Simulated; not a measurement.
# YBaFe2O5, PBE: a self-consistent calculation at fixed positions

Program: an electronic-structure code (development build), plane waves with its own PAW datasets. The cell matches entry 4313212 of the Crystallography Open Database, at 0.999 times its volume per atom.

## Input

Lengths are in Å, energies in eV and positions fractional. Keys for the starting density, mixing and convergence are left out.

```yaml
crystal:
  lattice:
    - [3.931322, 0.0, 0.0]
    - [0.0, 3.911471, 0.0]
    - [0.0, 0.0, 7.561393]
  atoms:
    - { symbol: "Y", position: [0.0, 0.0, 0.5] }
    - { symbol: Ba, position: [0.0, 0.0, 0.0] }
    - { symbol: Fe, position: [0.5, 0.5, 0.26399] }
    - { symbol: Fe, position: [0.5, 0.5, 0.73601] }
    - { symbol: O, position: [0.5, 0.5, 0.0] }
    - { symbol: O, position: [0.5, 0.0, 0.3137] }
    - { symbol: O, position: [0.5, 0.0, 0.6863] }
    - { symbol: O, position: [0.0, 0.5, 0.3127] }
    - { symbol: O, position: [0.0, 0.5, 0.6873] }
kpoints:
  mp_grid: { grid: [5, 5, 3], shift: [0.5, 0.0, 0.5] }
magnetization:
  spin_polarized: false
scf:
  occupations: { method: fermi_dirac }
  lower_state_search: "off"
hamiltonian:
  pseudopotentials: { kind: paw }
  xc: pbe
basis:
  ecutwfc: 420
```

## Result

- Free energy: -21602.0518 eV per cell, -2400.2280 eV per atom (its zero depends on the PAW datasets)
- Energy extrapolated to zero smearing: -21601.8581 eV per cell
- Valence electrons: 83
- k-points at the start of the run: 18
- Spin: not polarised

Electrons near each atom are the smooth valence density's integral over a sphere (radii in Å: Y 1.40, Ba 1.40, Fe 1.40, O 0.95). The spheres may overlap, only waves up to 11 Å⁻¹ are summed, and the values aren't ionic charges.

| Atom | Electrons |
|---|---|
| Y 1 | 8.87 |
| Ba 2 | 7.38 |
| Fe 3 | 16.09 |
| Fe 4 | 16.09 |
| O 5 | 5.62 |
| O 6 | 5.67 |
| O 7 | 5.67 |
| O 8 | 5.66 |
| O 9 | 5.66 |

Long-wave Fourier components of the smooth valence density, as the integral over the cell of the density times exp(-iG·r), in electrons:

| h k l | d, Å | Re | Im |
|---|---|---|---|
| 0 0 1 | 7.561 | -7.06 | 0.00 |
| 1 0 0 | 3.931 | -18.9 | 0.00 |
| 0 1 0 | 3.912 | -18.9 | 0.00 |
| 0 0 2 | 3.781 | -22.6 | 0.00 |
| 1 0 1 | 3.488 | -4.46 | 0.00 |
| 1 0 -1 | 3.488 | -4.46 | 0.00 |
| 0 1 1 | 3.474 | -4.57 | 0.00 |
| 0 1 -1 | 3.474 | -4.57 | 0.00 |
| 1 1 0 | 2.773 | 16.6 | 0.00 |
| 1 -1 0 | 2.773 | 16.6 | 0.00 |
| 1 0 2 | 2.725 | 24.3 | 0.00 |
| 1 0 -2 | 2.725 | 24.3 | 0.00 |
| 0 1 2 | 2.718 | 24.5 | 0.00 |
| 0 1 -2 | 2.718 | 24.5 | 0.00 |

This state isn't known to be the ground state. Spin polarisation was switched off, and a magnetic state may lie much lower.
